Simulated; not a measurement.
# Ru2K2N8, PBE: a self-consistent calculation at fixed positions

Program: an electronic-structure code (development build), plane waves with its own PAW datasets. The cell is a known structure type with other elements put in, then strained and with its atoms displaced. It was generated, and needn't be a real material.

## Input

Lengths are in Å, energies in eV and positions fractional. Keys for the starting density, mixing and convergence are left out.

```yaml
crystal:
  lattice:
    - [-0.043741, 5.651272, -0.084633]
    - [5.70403, -0.043741, -0.012458]
    - [2.844572, 2.901774, -6.654381]
  atoms:
    - { symbol: Ru, position: [0.001058, 0.011694, 0.998799] }
    - { symbol: Ru, position: [0.748041, 0.264363, 0.4863] }
    - { symbol: K, position: [0.500975, 0.523309, 0.015145] }
    - { symbol: K, position: [0.252311, 0.757931, 0.497711] }
    - { symbol: "N", position: [0.195832, 0.316429, 0.837518] }
    - { symbol: "N", position: [0.089581, 0.20888, 0.370847] }
    - { symbol: "N", position: [0.925393, 0.805719, 0.896469] }
    - { symbol: "N", position: [0.582449, 0.453061, 0.342347] }
    - { symbol: "N", position: [0.534663, 0.95056, 0.649686] }
    - { symbol: "N", position: [0.692704, 0.041833, 0.150307] }
    - { symbol: "N", position: [0.810997, 0.397283, 0.651137] }
    - { symbol: "N", position: [0.163721, 0.826788, 0.141026] }
kpoints:
  mp_grid: { grid: [4, 4, 3], shift: [0.0, 0.5, 0.5] }
magnetization:
  spin_polarized: false
scf:
  occupations: { method: fermi_dirac }
  lower_state_search: "off"
hamiltonian:
  pseudopotentials: { kind: paw }
  xc: pbe
basis:
  ecutwfc: 420
```

## Result

- Free energy: -17888.1010 eV per cell, -1490.6751 eV per atom (its zero depends on the PAW datasets)
- Energy extrapolated to zero smearing: -17887.8397 eV per cell
- Valence electrons: 90
- k-points at the start of the run: 24
- Spin: not polarised

Electrons near each atom are the smooth valence density's integral over a sphere (radii in Å: Ru 1.40, K 1.40, N 1.02). The spheres may overlap, only waves up to 11 Å⁻¹ are summed, and the values aren't ionic charges.

| Atom | Electrons |
|---|---|
| Ru 1 | 16.86 |
| Ru 2 | 16.19 |
| K 3 | 7.89 |
| K 4 | 7.87 |
| N 5 | 4.68 |
| N 6 | 4.52 |
| N 7 | 4.68 |
| N 8 | 4.63 |
| N 9 | 4.56 |
| N 10 | 4.71 |
| N 11 | 4.54 |
| N 12 | 4.67 |

Long-wave Fourier components of the smooth valence density, as its integral over the cell times exp(-iG·r), in electrons:

| h k l | d, Å | Re | Im |
|---|---|---|---|
| 0 0 1 | 6.604 | 0.62 | -2.26 |
| 1 0 1 | 5.251 | 11.5 | -6.64 |
| 0 1 1 | 5.245 | 11.0 | 11.7 |
| 0 1 0 | 5.227 | 8.71 | -9.71 |
| 1 0 0 | 5.139 | 8.91 | 8.84 |
| 1 -1 0 | 4.045 | 0.20 | -0.15 |
| 1 1 1 | 3.983 | 0.69 | -2.01 |
| 1 0 2 | 3.524 | 11.3 | 11.6 |
| 0 1 2 | 3.493 | 12.5 | -8.57 |
| 1 -1 1 | 3.477 | 32.7 | 0.08 |
| 0 1 -1 | 3.477 | 10.7 | 12.4 |
| 1 1 2 | 3.448 | 32.8 | -2.63 |
| 1 0 -1 | 3.423 | 9.85 | -9.27 |
| 1 -1 -1 | 3.422 | 34.5 | 3.10 |

This state isn't known to be the ground state.
